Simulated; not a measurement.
# Zn16O15, r2SCAN: a self-consistent calculation at fixed positions

Program: an electronic-structure code (development build), plane waves with its own PAW datasets. The cell is a crystal's, with a point defect. It was generated, and needn't be a real material.

## Input

Lengths are in Å, energies in eV and positions fractional. Keys for the starting density, mixing and convergence are left out.

```yaml
crystal:
  lattice:
    - [6.55477833, 0.0, 0.0]
    - [-3.27738916, 5.67660455, 0.0]
    - [0.0, 0.0, 10.585967]
  atoms:
    - { symbol: Zn, position: [0.166666667, 0.833333333, 0.0] }
    - { symbol: Zn, position: [0.166666667, 0.833333333, 0.5] }
    - { symbol: Zn, position: [0.166666667, 0.333333333, 0.0], spin: 0.25 }
    - { symbol: Zn, position: [0.166666667, 0.333333333, 0.5] }
    - { symbol: Zn, position: [0.666666667, 0.833333333, 0.0], spin: 0.25 }
    - { symbol: Zn, position: [0.666666667, 0.833333333, 0.5] }
    - { symbol: Zn, position: [0.666666667, 0.333333333, 0.0], spin: 0.25 }
    - { symbol: Zn, position: [0.666666667, 0.333333333, 0.5] }
    - { symbol: Zn, position: [0.333333333, 0.666666667, 0.25] }
    - { symbol: Zn, position: [0.333333333, 0.666666667, 0.75] }
    - { symbol: Zn, position: [0.333333333, 0.166666667, 0.25] }
    - { symbol: Zn, position: [0.333333333, 0.166666667, 0.75] }
    - { symbol: Zn, position: [0.833333333, 0.666666667, 0.25] }
    - { symbol: Zn, position: [0.833333333, 0.666666667, 0.75] }
    - { symbol: Zn, position: [0.833333333, 0.166666667, 0.25] }
    - { symbol: Zn, position: [0.833333333, 0.166666667, 0.75], spin: 0.25 }
    - { symbol: O, position: [0.166666667, 0.833333333, 0.1895] }
    - { symbol: O, position: [0.166666667, 0.833333333, 0.6895] }
    - { symbol: O, position: [0.166666667, 0.333333333, 0.1895] }
    - { symbol: O, position: [0.166666667, 0.333333333, 0.6895] }
    - { symbol: O, position: [0.666666667, 0.833333333, 0.1895] }
    - { symbol: O, position: [0.666666667, 0.833333333, 0.6895] }
    - { symbol: O, position: [0.666666667, 0.333333333, 0.1895] }
    - { symbol: O, position: [0.666666667, 0.333333333, 0.6895] }
    - { symbol: O, position: [0.333333333, 0.666666667, 0.4395] }
    - { symbol: O, position: [0.333333333, 0.666666667, 0.9395] }
    - { symbol: O, position: [0.333333333, 0.166666667, 0.4395] }
    - { symbol: O, position: [0.333333333, 0.166666667, 0.9395] }
    - { symbol: O, position: [0.833333333, 0.666666667, 0.4395] }
    - { symbol: O, position: [0.833333333, 0.666666667, 0.9395] }
    - { symbol: O, position: [0.833333333, 0.166666667, 0.4395] }
kpoints:
  mp_grid: { grid: [3, 3, 2], shift: [0.0, 0.0, 0.5] }
magnetization:
  spin_polarized: true
scf:
  occupations: { method: fermi_dirac }
hamiltonian:
  pseudopotentials: { kind: paw }
  xc: r2scan
basis:
  ecutwfc: 500
total_charge: 1
```

## Result

- Free energy: -61755.0608 eV per cell, -1992.0987 eV per atom (its zero depends on the PAW datasets)
- Energy extrapolated to zero smearing: -61755.0298 eV per cell
- Valence electrons: 281
- k-points at the start of the run: 4
- Spin: collinear

Electrons near each atom are the smooth valence density's integral over a sphere (radii in Å: Zn 1.40, O 0.95). The spheres may overlap, only waves up to 11 Å⁻¹ are summed, and the values aren't ionic charges. The spin moments are the program's own, from other spheres that don't overlap.

| Atom | Electrons | Spin moment, μB |
|---|---|---|
| Zn 1 | 11.64 | 0.00 |
| Zn 2 | 11.64 | 0.00 |
| Zn 3 | 11.39 | 0.01 |
| Zn 4 | 11.64 | 0.00 |
| Zn 5 | 11.39 | 0.01 |
| Zn 6 | 11.64 | 0.00 |
| Zn 7 | 11.39 | 0.01 |
| Zn 8 | 11.64 | 0.00 |
| Zn 9 | 11.64 | 0.00 |
| Zn 10 | 11.64 | 0.00 |
| Zn 11 | 11.64 | 0.00 |
| Zn 12 | 11.64 | 0.00 |
| Zn 13 | 11.64 | 0.00 |
| Zn 14 | 11.64 | 0.00 |
| Zn 15 | 11.64 | 0.00 |
| Zn 16 | 11.40 | 0.01 |
| O 17 | 5.72 | 0.00 |
| O 18 | 5.72 | 0.00 |
| O 19 | 5.71 | 0.02 |
| O 20 | 5.71 | 0.02 |
| O 21 | 5.71 | 0.02 |
| O 22 | 5.71 | 0.02 |
| O 23 | 5.71 | 0.02 |
| O 24 | 5.71 | 0.02 |
| O 25 | 5.71 | 0.01 |
| O 26 | 5.71 | 0.03 |
| O 27 | 5.71 | 0.01 |
| O 28 | 5.71 | 0.03 |
| O 29 | 5.71 | 0.01 |
| O 30 | 5.71 | 0.03 |
| O 31 | 5.72 | 0.00 |

Long-wave Fourier components of the smooth valence density, as its integral over the cell times exp(-iG·r), in electrons:

| h k l | d, Å | Re | Im |
|---|---|---|---|
| 0 0 1 | 10.586 | -5.61 | -2.24 |
| 1 0 0 | 5.677 | -2.78 | -4.95 |
| 1 -1 0 | 5.677 | 2.78 | -4.95 |
| 0 1 0 | 5.677 | -2.78 | 4.95 |
| 0 0 2 | 5.293 | -4.11 | -3.85 |
| 0 1 1 | 5.003 | -4.33 | 3.41 |
| 0 1 -1 | 5.003 | -0.75 | 5.49 |
| 1 0 1 | 5.003 | -0.75 | -5.49 |
| 1 0 -1 | 5.003 | -4.33 | -3.41 |
| 1 -1 1 | 5.003 | 4.33 | -3.41 |
| 1 -1 -1 | 5.003 | 0.75 | -5.49 |
| 0 1 2 | 3.871 | -4.87 | 1.40 |
| 0 1 -2 | 3.871 | 1.20 | 4.99 |
| 1 0 2 | 3.871 | 1.20 | -4.99 |

This state isn't known to be the ground state.
